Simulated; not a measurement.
# Sr16O15, r2SCAN: a self-consistent calculation at fixed positions

Program: an electronic-structure code (development build), plane waves with its own PAW datasets. The cell is a crystal's, with a point defect. It was generated, and needn't be a real material.

## Input

Lengths are in Å, energies in eV and positions fractional. Keys for the starting density, mixing and convergence are left out.

```yaml
crystal:
  lattice:
    - [-5.23483296, 5.23483296, 5.23483296]
    - [5.23483296, -5.23483296, 5.23483296]
    - [5.23483296, 5.23483296, -5.23483296]
  atoms:
    - { symbol: Sr, position: [0.000875281, 0.000875281, 0.0], spin: 0.1667 }
    - { symbol: Sr, position: [0.000875281, 0.25, 0.750875281], spin: 0.1667 }
    - { symbol: Sr, position: [0.0, 0.5, 0.5] }
    - { symbol: Sr, position: [0.0, 0.75, 0.25] }
    - { symbol: Sr, position: [0.25, 0.000875281, 0.750875281], spin: 0.1667 }
    - { symbol: Sr, position: [0.25, 0.25, 0.5] }
    - { symbol: Sr, position: [0.25, 0.499124719, 0.249124719], spin: 0.1667 }
    - { symbol: Sr, position: [0.25, 0.75, 0.0] }
    - { symbol: Sr, position: [0.5, 0.0, 0.5] }
    - { symbol: Sr, position: [0.499124719, 0.25, 0.249124719], spin: 0.1667 }
    - { symbol: Sr, position: [0.499124719, 0.499124719, 0.0], spin: 0.1667 }
    - { symbol: Sr, position: [0.5, 0.75, 0.75] }
    - { symbol: Sr, position: [0.75, 0.0, 0.25] }
    - { symbol: Sr, position: [0.75, 0.25, 0.0] }
    - { symbol: Sr, position: [0.75, 0.5, 0.75] }
    - { symbol: Sr, position: [0.75, 0.75, 0.5] }
    - { symbol: O, position: [0.5, 0.5, 0.5] }
    - { symbol: O, position: [0.5, 0.75, 0.25] }
    - { symbol: O, position: [0.5, 0.0, 0.0] }
    - { symbol: O, position: [0.5, 0.25, 0.75] }
    - { symbol: O, position: [0.75, 0.5, 0.25] }
    - { symbol: O, position: [0.75, 0.75, 0.0] }
    - { symbol: O, position: [0.75, 0.0, 0.75] }
    - { symbol: O, position: [0.75, 0.25, 0.5] }
    - { symbol: O, position: [0.0, 0.5, 0.0] }
    - { symbol: O, position: [0.0, 0.75, 0.75] }
    - { symbol: O, position: [0.0, 0.0, 0.5] }
    - { symbol: O, position: [0.0, 0.25, 0.25] }
    - { symbol: O, position: [0.25, 0.5, 0.75] }
    - { symbol: O, position: [0.25, 0.75, 0.5] }
    - { symbol: O, position: [0.25, 0.0, 0.25] }
kpoints:
  mp_grid: { grid: [3, 3, 3], shift: [0.5, 0.5, 0.5] }
magnetization:
  spin_polarized: true
scf:
  occupations: { method: fermi_dirac }
hamiltonian:
  pseudopotentials: { kind: paw }
  xc: r2scan
basis:
  ecutwfc: 500
total_charge: 1
```

## Result

- Free energy: -65469.4634 eV per cell, -2111.9182 eV per atom (its zero depends on the PAW datasets)
- Energy extrapolated to zero smearing: -65469.4631 eV per cell
- Valence electrons: 249
- k-points at the start of the run: 4
- Spin: collinear

Electrons near each atom are the smooth valence density's integral over a sphere (radii in Å: Sr 1.40, O 0.95). The spheres may overlap, only waves up to 11 Å⁻¹ are summed, and the values aren't ionic charges. The spin moments are the program's own, from other spheres that don't overlap.

| Atom | Electrons | Spin moment, μB |
|---|---|---|
| Sr 1 | 8.08 | 0.02 |
| Sr 2 | 8.08 | 0.02 |
| Sr 3 | 8.08 | 0.00 |
| Sr 4 | 8.08 | 0.00 |
| Sr 5 | 8.08 | 0.02 |
| Sr 6 | 8.09 | 0.00 |
| Sr 7 | 8.08 | 0.02 |
| Sr 8 | 8.09 | 0.00 |
| Sr 9 | 8.08 | 0.00 |
| Sr 10 | 8.08 | 0.02 |
| Sr 11 | 8.08 | 0.02 |
| Sr 12 | 8.08 | 0.00 |
| Sr 13 | 8.08 | 0.00 |
| Sr 14 | 8.09 | 0.00 |
| Sr 15 | 8.08 | 0.00 |
| Sr 16 | 8.09 | 0.00 |
| O 17 | 5.63 | 0.00 |
| O 18 | 5.63 | 0.00 |
| O 19 | 5.63 | 0.00 |
| O 20 | 5.63 | 0.00 |
| O 21 | 5.63 | 0.00 |
| O 22 | 5.63 | 0.01 |
| O 23 | 5.63 | 0.00 |
| O 24 | 5.63 | 0.01 |
| O 25 | 5.63 | 0.00 |
| O 26 | 5.63 | 0.00 |
| O 27 | 5.63 | 0.00 |
| O 28 | 5.63 | 0.00 |
| O 29 | 5.63 | 0.00 |
| O 30 | 5.63 | 0.01 |
| O 31 | 5.63 | 0.00 |

Long-wave Fourier components of the smooth valence density, as its integral over the cell times exp(-iG·r), in electrons:

| h k l | d, Å | Re | Im |
|---|---|---|---|
| 0 0 1 | 7.403 | -5.81 | 0.00 |
| 0 1 0 | 7.403 | 0.00 | 5.81 |
| 0 1 -1 | 7.403 | 0.00 | 5.81 |
| 1 0 0 | 7.403 | 0.00 | 5.81 |
| 1 0 -1 | 7.403 | 0.00 | 5.81 |
| 1 -1 0 | 7.403 | -5.81 | 0.00 |
| 1 1 -1 | 5.235 | 5.82 | 0.00 |
| 1 -1 1 | 5.235 | -5.82 | 0.00 |
| 1 -1 -1 | 5.235 | -5.82 | 0.00 |
| 0 1 1 | 4.274 | 0.00 | 5.28 |
| 0 1 -2 | 4.274 | 0.00 | 5.28 |
| 0 2 -1 | 4.274 | 5.28 | 0.00 |
| 1 0 1 | 4.274 | 0.00 | 5.28 |
| 1 0 -2 | 4.274 | 0.00 | 5.28 |

This state isn't known to be the ground state.
